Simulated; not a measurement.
# Eu4Al4Si2, a composed functional: a self-consistent calculation at fixed positions

Program: an electronic-structure code (development build), plane waves with its own PAW datasets. The system is an isolated atom, molecule or cluster in a periodic box.

## Input

Lengths are in Å, energies in eV and positions fractional. Keys for the starting density, mixing and convergence are left out.

```yaml
crystal:
  lattice:
    - [11.915655, 0.0, 0.0]
    - [0.0, 11.915655, 0.0]
    - [0.0, 0.0, 11.915655]
  atoms:
    - { symbol: Eu, position: [0.329246008, 0.329246008, 0.596663394] }
    - { symbol: Al, position: [0.329246008, 0.5, 0.371612576] }
    - { symbol: Al, position: [0.5, 0.329246008, 0.371612576] }
    - { symbol: Si, position: [0.5, 0.5, 0.5] }
    - { symbol: Si, position: [0.5, 0.5, 0.693326787] }
    - { symbol: Eu, position: [0.329246008, 0.670753992, 0.596663394] }
    - { symbol: Al, position: [0.5, 0.670753992, 0.371612576] }
    - { symbol: Eu, position: [0.670753992, 0.329246008, 0.596663394] }
    - { symbol: Al, position: [0.670753992, 0.5, 0.371612576] }
    - { symbol: Eu, position: [0.670753992, 0.670753992, 0.596663394] }
kpoints:
  mp_grid: { grid: [1, 1, 1], shift: [0.0, 0.0, 0.0] }
magnetization:
  spin_polarized: false
scf:
  occupations: { method: fermi_dirac, width: 0.032 }
hamiltonian:
  pseudopotentials: { kind: paw }
  xc: { exchange: r2scan, correlation: pbe }
basis:
  ecutwfc: 500
```

## Result

- Free energy: -38516.7140 eV per cell, -3851.6714 eV per atom (its zero depends on the PAW datasets)
- Energy extrapolated to zero smearing: -38516.6553 eV per cell
- Valence electrons: 88
- k-points at the start of the run: 1 (the crystal's symmetry wasn't imposed)
- Spin: not polarised

Electrons near each atom are the smooth valence density's integral over a sphere (radii in Å: Eu 1.40, Al 1.40, Si 1.40). The spheres may overlap, only waves up to 11 Å⁻¹ are summed, and the values aren't ionic charges.

| Atom | Electrons |
|---|---|
| Eu 1 | 14.71 |
| Al 2 | 1.81 |
| Al 3 | 1.81 |
| Si 4 | 3.70 |
| Si 5 | 3.24 |
| Eu 6 | 14.71 |
| Al 7 | 1.81 |
| Eu 8 | 14.71 |
| Al 9 | 1.81 |
| Eu 10 | 14.71 |

Long-wave Fourier components of the smooth valence density, as its integral over the cell times exp(-iG·r), in electrons:

| h k l | d, Å | Re | Im |
|---|---|---|---|
| 0 0 1 | 11.916 | -65.6 | 31.5 |
| 0 1 0 | 11.916 | -47.1 | 0.00 |
| 1 0 0 | 11.916 | -47.1 | 0.00 |
| 0 1 1 | 8.426 | 34.2 | -15.0 |
| 0 1 -1 | 8.426 | 34.2 | 15.0 |
| 1 0 1 | 8.426 | 34.2 | -15.0 |
| 1 0 -1 | 8.426 | 34.2 | 15.0 |
| 1 1 0 | 8.426 | 25.9 | 0.00 |
| 1 -1 0 | 8.426 | 25.9 | 0.00 |
| 1 1 1 | 6.880 | -18.3 | 8.00 |
| 1 1 -1 | 6.880 | -18.3 | -8.00 |
| 1 -1 1 | 6.880 | -18.3 | 8.00 |
| 1 -1 -1 | 6.880 | -18.3 | -8.00 |
| 0 0 2 | 5.958 | 20.6 | -46.3 |

A later search on this cell and these settings reached a state 4.5 meV per atom lower, so the state above isn't the ground state.
